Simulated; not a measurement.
# Y8Ag8, PBE: a self-consistent calculation at fixed positions

Program: an electronic-structure code (development build), plane waves with its own PAW datasets. The cell is a slab in vacuum. It was generated, and needn't be a real material.

## Input

Lengths are in Å, energies in eV and positions fractional. Keys for the starting density, mixing and convergence are left out.

```yaml
crystal:
  lattice:
    - [5.094062, 0.0, 0.0]
    - [-0.049931, -3.546692, 0.0]
    - [0.0, 0.0, 27.630755]
  atoms:
    - { symbol: "Y", position: [0.755056, 0.970604, 0.037489] }
    - { symbol: "Y", position: [0.217646, 0.981966, 0.13807] }
    - { symbol: "Y", position: [0.694777, 0.013094, 0.21934] }
    - { symbol: "Y", position: [0.21428, 0.003094, 0.322401] }
    - { symbol: "Y", position: [0.717343, 0.031214, 0.404717] }
    - { symbol: "Y", position: [0.24821, 0.995896, 0.510834] }
    - { symbol: "Y", position: [0.710779, 0.99605, 0.602119] }
    - { symbol: "Y", position: [0.194973, 0.982182, 0.698426] }
    - { symbol: Ag, position: [0.261294, 0.505322, 0.046271] }
    - { symbol: Ag, position: [0.72498, 0.510823, 0.135384] }
    - { symbol: Ag, position: [0.198896, 0.450111, 0.231175] }
    - { symbol: Ag, position: [0.785296, 0.460117, 0.331402] }
    - { symbol: Ag, position: [0.193198, 0.501585, 0.410491] }
    - { symbol: Ag, position: [0.719814, 0.521742, 0.505293] }
    - { symbol: Ag, position: [0.168731, 0.512428, 0.599327] }
    - { symbol: Ag, position: [0.735555, 0.447122, 0.692391] }
kpoints:
  mp_grid: { grid: [4, 5, 1], shift: [0.0, 0.5, 0.0] }
magnetization:
  spin_polarized: false
scf:
  occupations: { method: fermi_dirac }
  lower_state_search: "off"
hamiltonian:
  pseudopotentials: { kind: paw }
  xc: pbe
basis:
  ecutwfc: 420
```

## Result

- Free energy: -91515.5808 eV per cell, -5719.7238 eV per atom (its zero depends on the PAW datasets)
- Energy extrapolated to zero smearing: -91515.3434 eV per cell
- Valence electrons: 240
- k-points at the start of the run: 11
- Spin: not polarised

Electrons near each atom are the smooth valence density's integral over a sphere (radii in Å: Y 1.40, Ag 1.40). The spheres may overlap, only waves up to 11 Å⁻¹ are summed, and the values aren't ionic charges.

| Atom | Electrons |
|---|---|
| Y 1 | 8.77 |
| Y 2 | 8.87 |
| Y 3 | 8.87 |
| Y 4 | 8.94 |
| Y 5 | 8.98 |
| Y 6 | 8.83 |
| Y 7 | 8.86 |
| Y 8 | 8.79 |
| Ag 9 | 18.07 |
| Ag 10 | 18.18 |
| Ag 11 | 18.16 |
| Ag 12 | 18.29 |
| Ag 13 | 18.15 |
| Ag 14 | 18.10 |
| Ag 15 | 18.15 |
| Ag 16 | 18.10 |

Long-wave Fourier components of the smooth valence density, as the integral over the cell of the density times exp(-iG·r), in electrons:

| h k l | d, Å | Re | Im |
|---|---|---|---|
| 0 0 1 | 27.631 | -50.5 | -55.5 |
| 0 0 2 | 13.815 | 4.20 | -50.4 |
| 0 0 3 | 9.210 | 21.4 | -18.8 |
| 0 0 4 | 6.908 | -10.1 | -0.36 |
| 0 0 5 | 5.526 | -4.56 | -6.58 |
| 1 0 0 | 5.094 | 14.3 | 2.97 |
| 1 0 1 | 5.009 | -15.6 | -10.4 |
| 1 0 -1 | 5.009 | -3.72 | -2.91 |
| 1 0 2 | 4.779 | -4.82 | -3.96 |
| 1 0 -2 | 4.779 | -7.54 | -10.2 |
| 0 0 6 | 4.605 | 8.98 | -34.3 |
| 1 0 3 | 4.457 | 19.7 | 1.59 |
| 1 0 -3 | 4.457 | 1.56 | -8.19 |
| 1 0 4 | 4.100 | -15.5 | -8.61 |

This state isn't known to be the ground state.
